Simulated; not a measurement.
# Ce3Pd3In3, PBE: a self-consistent calculation at fixed positions

Program: an electronic-structure code (development build), plane waves with its own PAW datasets. The cell is a slab in vacuum. It was generated, and needn't be a real material.

## Input

Lengths are in Å, energies in eV and positions fractional. Keys for the starting density, mixing and convergence are left out.

```yaml
crystal:
  lattice:
    - [7.508997, 0.0, 0.0]
    - [3.651027, -7.769055, 0.0]
    - [0.0, 0.0, 12.220959]
  atoms:
    - { symbol: Ce, position: [0.70465, 0.126865, 0.280123], spin: 1.0 }
    - { symbol: Ce, position: [0.493177, 0.843744, 0.151973], spin: 1.0 }
    - { symbol: Ce, position: [0.046167, 0.545008, 0.059697], spin: 1.0 }
    - { symbol: Pd, position: [0.061678, 0.871266, 0.14177], spin: 1.0 }
    - { symbol: Pd, position: [0.39794, 0.241187, 0.108233], spin: 1.0 }
    - { symbol: Pd, position: [0.742097, 0.443972, 0.203925], spin: 1.0 }
    - { symbol: In, position: [0.362891, 0.521454, 0.213169], spin: 0.0 }
    - { symbol: In, position: [0.769004, 0.972884, 0.020803], spin: 0.0 }
    - { symbol: In, position: [0.034311, 0.151007, 0.075476], spin: 0.0 }
kpoints:
  mp_grid: { grid: [3, 3, 1], shift: [0.5, 0.0, 0.0] }
magnetization:
  spin_polarized: true
scf:
  occupations: { method: fermi_dirac }
hamiltonian:
  pseudopotentials: { kind: paw }
  xc: pbe
basis:
  ecutwfc: 420
```

## Result

- Free energy: -57436.2851 eV per cell, -6381.8095 eV per atom (its zero depends on the PAW datasets)
- Energy extrapolated to zero smearing: -57435.8689 eV per cell
- Valence electrons: 129
- k-points at the start of the run: 5
- Spin: collinear
- Total spin moment of the cell: about 4.6 μB

Electrons near each atom are the smooth valence density's integral over a sphere (radii in Å: Ce 1.40, Pd 1.40, In 1.40). The spheres may overlap, only waves up to 11 Å⁻¹ are summed, and the values aren't ionic charges. The spin moments are the program's own, from other spheres that don't overlap.

| Atom | Electrons | Spin moment, μB |
|---|---|---|
| Ce 1 | 9.32 | 1.23 |
| Ce 2 | 9.29 | 1.22 |
| Ce 3 | 9.35 | 1.08 |
| Pd 4 | 17.42 | -0.01 |
| Pd 5 | 17.24 | -0.01 |
| Pd 6 | 17.18 | -0.02 |
| In 7 | 11.57 | 0.01 |
| In 8 | 11.54 | 0.01 |
| In 9 | 11.50 | 0.01 |

Long-wave Fourier components of the smooth valence density, as its integral over the cell times exp(-iG·r), in electrons:

| h k l | d, Å | Re | Im |
|---|---|---|---|
| 0 0 1 | 12.221 | 70.9 | -85.2 |
| 0 1 0 | 7.769 | 6.43 | -12.4 |
| 1 0 0 | 6.796 | 3.19 | 6.63 |
| 1 1 0 | 6.725 | 15.1 | 18.0 |
| 0 1 1 | 6.556 | 3.30 | -0.08 |
| 0 1 -1 | 6.556 | 19.7 | -9.40 |
| 0 0 2 | 6.111 | -11.3 | -69.2 |
| 1 0 1 | 5.939 | 15.5 | 1.86 |
| 1 0 -1 | 5.939 | 7.57 | -9.64 |
| 1 1 1 | 5.892 | 3.66 | -6.68 |
| 1 1 -1 | 5.892 | -8.16 | 30.4 |
| 0 1 2 | 4.803 | 17.1 | -3.88 |
| 0 1 -2 | 4.803 | 22.9 | 2.46 |
| 1 0 2 | 4.544 | 4.70 | -11.6 |

This state isn't known to be the ground state. An open f shell has many self-consistent states, and a run often ends in a higher one.
